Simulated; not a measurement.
# Ru4Tb2IrGe3, r2SCAN: a self-consistent calculation at fixed positions

Program: an electronic-structure code (development build), plane waves with its own PAW datasets. The cell is a crystal's, with a point defect. It was generated, and needn't be a real material.

## Input

Lengths are in Å, energies in eV and positions fractional. Keys for the starting density, mixing and convergence are left out.

```yaml
crystal:
  lattice:
    - [-2.08355, 6.612714, 5.064206]
    - [4.313083, 0.039812, 0.011343]
    - [2.163173, 2.181996, -5.001676]
  atoms:
    - { symbol: Ru, position: [0.361828, 0.258533, 0.880651] }
    - { symbol: Ru, position: [0.86675, 0.259518, 0.350111] }
    - { symbol: Ru, position: [0.123755, 0.751485, 0.624082] }
    - { symbol: Ru, position: [0.629936, 0.749968, 0.130861] }
    - { symbol: Tb, position: [0.003544, 0.007804, 0.011843] }
    - { symbol: Tb, position: [0.506206, 0.017687, 0.49038] }
    - { symbol: Ir, position: [0.190487, 0.350821, 0.455333] }
    - { symbol: Ge, position: [0.700894, 0.381444, 0.940256] }
    - { symbol: Ge, position: [0.31743, 0.59587, 0.066213] }
    - { symbol: Ge, position: [0.802876, 0.657203, 0.559762] }
kpoints:
  mp_grid: { grid: [3, 5, 4], shift: [0.5, 0.5, 0.0] }
magnetization:
  spin_polarized: false
scf:
  occupations: { method: fermi_dirac, width: 0.061 }
  lower_state_search: standard
hamiltonian:
  pseudopotentials: { kind: paw }
  xc: r2scan
basis:
  ecutwfc: 500
```

## Result

- Free energy: -68326.2183 eV per cell, -6832.6218 eV per atom (its zero depends on the PAW datasets)
- Energy extrapolated to zero smearing: -68326.1281 eV per cell
- Valence electrons: 161
- k-points at the start of the run: 31
- Spin: not polarised

Electrons near each atom are the smooth valence density's integral over a sphere (radii in Å: Ru 1.40, Tb 1.40, Ir 1.40, Ge 1.40). The spheres may overlap, only waves up to 11 Å⁻¹ are summed, and the values aren't ionic charges.

| Atom | Electrons |
|---|---|
| Ru 1 | 15.28 |
| Ru 2 | 15.25 |
| Ru 3 | 15.27 |
| Ru 4 | 15.23 |
| Tb 5 | 16.68 |
| Tb 6 | 16.70 |
| Ir 7 | 16.17 |
| Ge 8 | 13.38 |
| Ge 9 | 13.41 |
| Ge 10 | 13.33 |

Long-wave Fourier components of the smooth valence density, as its integral over the cell times exp(-iG·r), in electrons:

| h k l | d, Å | Re | Im |
|---|---|---|---|
| 1 0 0 | 8.098 | 1.38 | -1.25 |
| 0 0 1 | 5.291 | -0.91 | -4.28 |
| 1 0 -1 | 5.022 | -22.2 | 0.79 |
| 2 0 0 | 4.049 | -10.5 | -1.64 |
| 1 0 1 | 4.007 | 1.28 | 1.77 |
| 0 1 0 | 3.970 | -4.44 | -4.16 |
| 1 -1 -1 | 3.955 | -4.16 | 0.81 |
| 0 1 1 | 3.821 | -5.42 | -2.67 |
| 1 -1 0 | 3.775 | 7.16 | 1.62 |
| 2 0 -1 | 3.675 | -1.69 | 7.87 |
| 1 1 0 | 3.386 | -3.29 | 1.44 |
| 2 -1 -1 | 3.337 | -0.50 | -5.34 |
| 1 1 1 | 3.107 | 23.3 | -4.74 |
| 2 -1 0 | 3.051 | 22.8 | -5.42 |

This state isn't known to be the ground state.
